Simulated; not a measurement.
# SDy, PBE: a self-consistent calculation at fixed positions

Program: an electronic-structure code (development build), plane waves with its own PAW datasets. The cell is a known structure type with other elements put in, then strained and with its atoms displaced. It was generated, and needn't be a real material.

## Input

Lengths are in Å, energies in eV and positions fractional. Keys for the starting density, mixing and convergence are left out.

```yaml
crystal:
  lattice:
    - [0.065494, 2.828545, 2.851223]
    - [2.806672, 0.055882, 2.860835]
    - [2.799964, 2.831448, 0.06259]
  atoms:
    - { symbol: S, position: [0.014446, 0.982549, 0.987996] }
    - { symbol: Dy, position: [0.493369, 0.507826, 0.49793] }
kpoints:
  mp_grid: { grid: [6, 6, 6], shift: [0.0, 0.5, 0.5] }
magnetization:
  spin_polarized: false
scf:
  occupations: { method: fermi_dirac }
  lower_state_search: "off"
hamiltonian:
  pseudopotentials: { kind: paw }
  xc: pbe
basis:
  ecutwfc: 420
```

## Result

- Free energy: -11508.3114 eV per cell, -5754.1557 eV per atom (its zero depends on the PAW datasets)
- Energy extrapolated to zero smearing: -11507.9388 eV per cell
- Valence electrons: 26
- k-points at the start of the run: 108
- Spin: not polarised

Electrons near each atom are the smooth valence density's integral over a sphere (radii in Å: S 1.32, Dy 1.40). The spheres may overlap, only waves up to 11 Å⁻¹ are summed, and the values aren't ionic charges.

| Atom | Electrons |
|---|---|
| S 1 | 5.47 |
| Dy 2 | 17.95 |

Long-wave Fourier components of the smooth valence density, as its integral over the cell times exp(-iG·r), in electrons:

| h k l | d, Å | Re | Im |
|---|---|---|---|
| 1 1 1 | 3.303 | -10.4 | 0.23 |
| 0 1 0 | 3.216 | -10.3 | 0.99 |
| 0 0 1 | 3.206 | -10.3 | 0.06 |
| 1 0 0 | 3.201 | -10.3 | -0.83 |
| 1 1 0 | 2.824 | 14.6 | -0.04 |
| 1 0 1 | 2.801 | 14.4 | 0.62 |
| 0 1 1 | 2.769 | 14.2 | 0.00 |
| 2 1 1 | 2.007 | 9.54 | 0.41 |
| 1 2 1 | 2.003 | 9.48 | -0.21 |
| 1 1 2 | 1.990 | 9.39 | 0.29 |
| 0 1 -1 | 1.971 | 9.25 | -0.50 |
| 1 0 -1 | 1.952 | 9.12 | 0.12 |
| 1 -1 0 | 1.949 | 9.06 | 0.62 |
| 2 2 1 | 1.723 | -6.83 | 0.05 |

This state isn't known to be the ground state.
